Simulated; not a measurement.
# As4Pa2, PBE: a self-consistent calculation at fixed positions

Program: an electronic-structure code (development build), plane waves with its own PAW datasets. The cell matches entry 8000223 of the Crystallography Open Database, at 0.991 times its volume per atom.

## Input

Lengths are in Å, energies in eV and positions fractional. Keys for the starting density, mixing and convergence are left out.

```yaml
crystal:
  lattice:
    - [3.955595, 0.0, 0.0]
    - [0.0, 3.955595, 0.0]
    - [0.0, 0.0, 8.101594]
  atoms:
    - { symbol: As, position: [0.0, 0.5, 0.33] }
    - { symbol: As, position: [0.5, 0.0, 0.67] }
    - { symbol: As, position: [0.0, 0.0, 0.0] }
    - { symbol: As, position: [0.5, 0.5, 0.0] }
    - { symbol: Pa, position: [0.0, 0.5, 0.735] }
    - { symbol: Pa, position: [0.5, 0.0, 0.265] }
kpoints:
  mp_grid: { grid: [5, 5, 3], shift: [0.5, 0.5, 0.5] }
magnetization:
  spin_polarized: false
scf:
  occupations: { method: fermi_dirac }
  lower_state_search: "off"
hamiltonian:
  pseudopotentials: { kind: paw }
  xc: pbe
basis:
  ecutwfc: 420
```

## Result

- Free energy: -46725.2871 eV per cell, -7787.5478 eV per atom (its zero depends on the PAW datasets)
- Energy extrapolated to zero smearing: -46725.2237 eV per cell
- Valence electrons: 86
- k-points at the start of the run: 12
- Spin: not polarised

Electrons near each atom are the smooth valence density's integral over a sphere (radii in Å: As 1.40, Pa 1.40). The spheres may overlap, only waves up to 11 Å⁻¹ are summed, and the values aren't ionic charges.

| Atom | Electrons |
|---|---|
| As 1 | 14.29 |
| As 2 | 14.29 |
| As 3 | 14.23 |
| As 4 | 14.23 |
| Pa 5 | 9.78 |
| Pa 6 | 9.78 |

Long-wave Fourier components of the smooth valence density, as its integral over the cell times exp(-iG·r), in electrons:

| h k l | d, Å | Re | Im |
|---|---|---|---|
| 0 0 1 | 8.102 | 12.5 | 0.00 |
| 0 0 2 | 4.051 | -3.30 | 0.00 |
| 0 1 1 | 3.554 | 0.00 | 7.43 |
| 0 1 -1 | 3.554 | 0.00 | -7.43 |
| 1 0 1 | 3.554 | 0.00 | -7.43 |
| 1 0 -1 | 3.554 | 0.00 | 7.43 |
| 0 1 2 | 2.830 | 0.00 | -15.0 |
| 0 1 -2 | 2.830 | 0.00 | 15.0 |
| 1 0 2 | 2.830 | 0.00 | 15.0 |
| 1 0 -2 | 2.830 | 0.00 | -15.0 |
| 1 1 0 | 2.797 | -8.04 | 0.00 |
| 1 -1 0 | 2.797 | -8.04 | 0.00 |
| 0 0 3 | 2.700 | 39.3 | 0.00 |
| 1 1 1 | 2.644 | 27.9 | 0.00 |

This state isn't known to be the ground state.
